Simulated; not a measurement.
# Hg2W2O8N, a composed functional: a self-consistent calculation at fixed positions

Program: an electronic-structure code (development build), plane waves with its own PAW datasets. The cell is a crystal's, with a point defect. It was generated, and needn't be a real material.

## Input

Lengths are in Å, energies in eV and positions fractional. Keys for the starting density, mixing and convergence are left out.

```yaml
crystal:
  lattice:
    - [0.07891, 6.175701, -0.021818]
    - [5.872225, -3.013301, -0.003035]
    - [2.118803, 0.043749, -4.899373]
  atoms:
    - { symbol: Hg, position: [0.480914, 0.49455, 0.016515] }
    - { symbol: Hg, position: [0.997376, 0.505724, 0.492089] }
    - { symbol: W, position: [0.185392, 0.997309, 0.735339] }
    - { symbol: W, position: [0.811178, 0.995395, 0.247024] }
    - { symbol: O, position: [0.196121, 0.192892, 0.974501] }
    - { symbol: O, position: [0.000925, 0.79878, 0.510926] }
    - { symbol: O, position: [0.808731, 0.806234, 0.031839] }
    - { symbol: O, position: [0.012768, 0.198054, 0.461687] }
    - { symbol: O, position: [0.476267, 0.223618, 0.519376] }
    - { symbol: O, position: [0.247077, 0.759636, 0.975371] }
    - { symbol: O, position: [0.516652, 0.770758, 0.479203] }
    - { symbol: O, position: [0.753617, 0.232644, 0.019413] }
    - { symbol: "N", position: [0.630324, 0.050335, 0.680358] }
kpoints:
  mp_grid: { grid: [4, 4, 4], shift: [0.0, 0.5, 0.0] }
magnetization:
  spin_polarized: false
scf:
  occupations: { method: fermi_dirac }
  lower_state_search: "off"
hamiltonian:
  pseudopotentials: { kind: paw }
  xc: { exchange: { b88: 0.48, pbe: 0.52 }, correlation: pbesol }
basis:
  ecutwfc: 420
```

## Result

- Free energy: -53463.7914 eV per cell, -4112.5993 eV per atom (its zero depends on the PAW datasets)
- Energy extrapolated to zero smearing: -53463.6868 eV per cell
- Valence electrons: 121
- k-points at the start of the run: 32
- Spin: not polarised

Electrons near each atom are the smooth valence density's integral over a sphere (radii in Å: Hg 1.40, W 1.40, O 0.95, N 1.02). The spheres may overlap, only waves up to 11 Å⁻¹ are summed, and the values aren't ionic charges.

| Atom | Electrons |
|---|---|
| Hg 1 | 18.47 |
| Hg 2 | 18.62 |
| W 3 | 13.04 |
| W 4 | 13.15 |
| O 5 | 5.65 |
| O 6 | 5.72 |
| O 7 | 5.68 |
| O 8 | 5.66 |
| O 9 | 5.69 |
| O 10 | 5.62 |
| O 11 | 5.65 |
| O 12 | 5.66 |
| N 13 | 4.31 |

Long-wave Fourier components of the smooth valence density, as its integral over the cell times exp(-iG·r), in electrons:

| h k l | d, Å | Re | Im |
|---|---|---|---|
| 0 1 0 | 5.420 | 1.94 | -0.68 |
| 1 0 0 | 5.413 | 9.64 | 0.77 |
| 1 -1 0 | 5.318 | 8.11 | 2.53 |
| 0 0 1 | 4.894 | -2.52 | 0.22 |
| 0 1 1 | 4.677 | -1.23 | 4.64 |
| 1 0 1 | 4.070 | -7.98 | -4.10 |
| 1 -1 -1 | 3.999 | 9.62 | 7.35 |
| 1 0 -1 | 3.308 | -37.4 | 0.53 |
| 1 -1 1 | 3.303 | 40.1 | -2.15 |
| 1 1 1 | 3.208 | 38.8 | 0.20 |
| 1 1 0 | 3.147 | 6.33 | 5.45 |
| 1 -2 -1 | 3.135 | -36.3 | 0.74 |
| 1 -2 0 | 3.091 | 5.71 | 1.25 |
| 2 -1 0 | 3.087 | -30.3 | -7.26 |

This state isn't known to be the ground state.
